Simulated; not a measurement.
# Tl2Se4Y2, a composed functional: a self-consistent calculation at fixed positions

Program: an electronic-structure code (development build), plane waves with its own PAW datasets. The cell is a known structure type with other elements put in, then strained and with its atoms displaced. It was generated, and needn't be a real material.

## Input

Lengths are in Å, energies in eV and positions fractional. Keys for the starting density, mixing and convergence are left out.

```yaml
crystal:
  lattice:
    - [-0.172248, 0.013506, 6.584836]
    - [4.278782, -4.281883, 3.173022]
    - [4.481892, 4.312745, -3.394452]
  atoms:
    - { symbol: Tl, position: [0.266918, 0.026689, 0.006831] }
    - { symbol: Tl, position: [0.716761, 0.993114, 0.958259] }
    - { symbol: Se, position: [0.703745, 0.473844, 0.8247] }
    - { symbol: Se, position: [0.129973, 0.162169, 0.495201] }
    - { symbol: Se, position: [0.313003, 0.50075, 0.198087] }
    - { symbol: Se, position: [0.795284, 0.82727, 0.484219] }
    - { symbol: "Y", position: [0.772913, 0.484491, 0.523227] }
    - { symbol: "Y", position: [0.258533, 0.484657, 0.545326] }
kpoints:
  mp_grid: { grid: [4, 3, 3], shift: [0.0, 0.5, 0.0] }
magnetization:
  spin_polarized: false
scf:
  occupations: { method: fermi_dirac }
  lower_state_search: "off"
hamiltonian:
  pseudopotentials: { kind: paw }
  xc:
    exchange: { pbe: { weight: 1.0, kappa: 1.101, mu: 0.1286 } }
    correlation: pbesol
basis:
  ecutwfc: 420
```

## Result

- Free energy: -51934.8052 eV per cell, -6491.8507 eV per atom (its zero depends on the PAW datasets)
- Energy extrapolated to zero smearing: -51934.8049 eV per cell
- Valence electrons: 112
- k-points at the start of the run: 19
- Spin: not polarised

Electrons near each atom are the smooth valence density's integral over a sphere (radii in Å: Tl 1.40, Se 1.40, Y 1.40). The spheres may overlap, only waves up to 11 Å⁻¹ are summed, and the values aren't ionic charges.

| Atom | Electrons |
|---|---|
| Tl 1 | 11.13 |
| Tl 2 | 11.12 |
| Se 3 | 15.22 |
| Se 4 | 15.18 |
| Se 5 | 15.04 |
| Se 6 | 15.11 |
| Y 7 | 9.36 |
| Y 8 | 9.06 |

Long-wave Fourier components of the smooth valence density, as the integral over the cell of the density times exp(-iG·r), in electrons:

| h k l | d, Å | Re | Im |
|---|---|---|---|
| 0 0 1 | 6.159 | -13.7 | 3.35 |
| 0 1 0 | 6.115 | -10.5 | -4.85 |
| 1 0 -1 | 5.393 | 4.24 | -2.44 |
| 1 0 0 | 5.238 | 1.64 | 3.60 |
| 1 1 -1 | 5.216 | -6.24 | 1.54 |
| 1 1 0 | 5.133 | -8.09 | -3.47 |
| 0 1 1 | 4.376 | 12.3 | -2.08 |
| 0 1 -1 | 4.304 | 6.14 | -0.13 |
| 1 0 -2 | 3.429 | 38.8 | 3.69 |
| 1 -1 -1 | 3.420 | -39.4 | -2.11 |
| 1 1 -2 | 3.366 | -33.5 | -6.30 |
| 1 -1 0 | 3.363 | 27.7 | 3.80 |
| 1 0 1 | 3.311 | -37.9 | -1.22 |
| 1 1 1 | 3.299 | 28.8 | 2.61 |

This state isn't known to be the ground state.
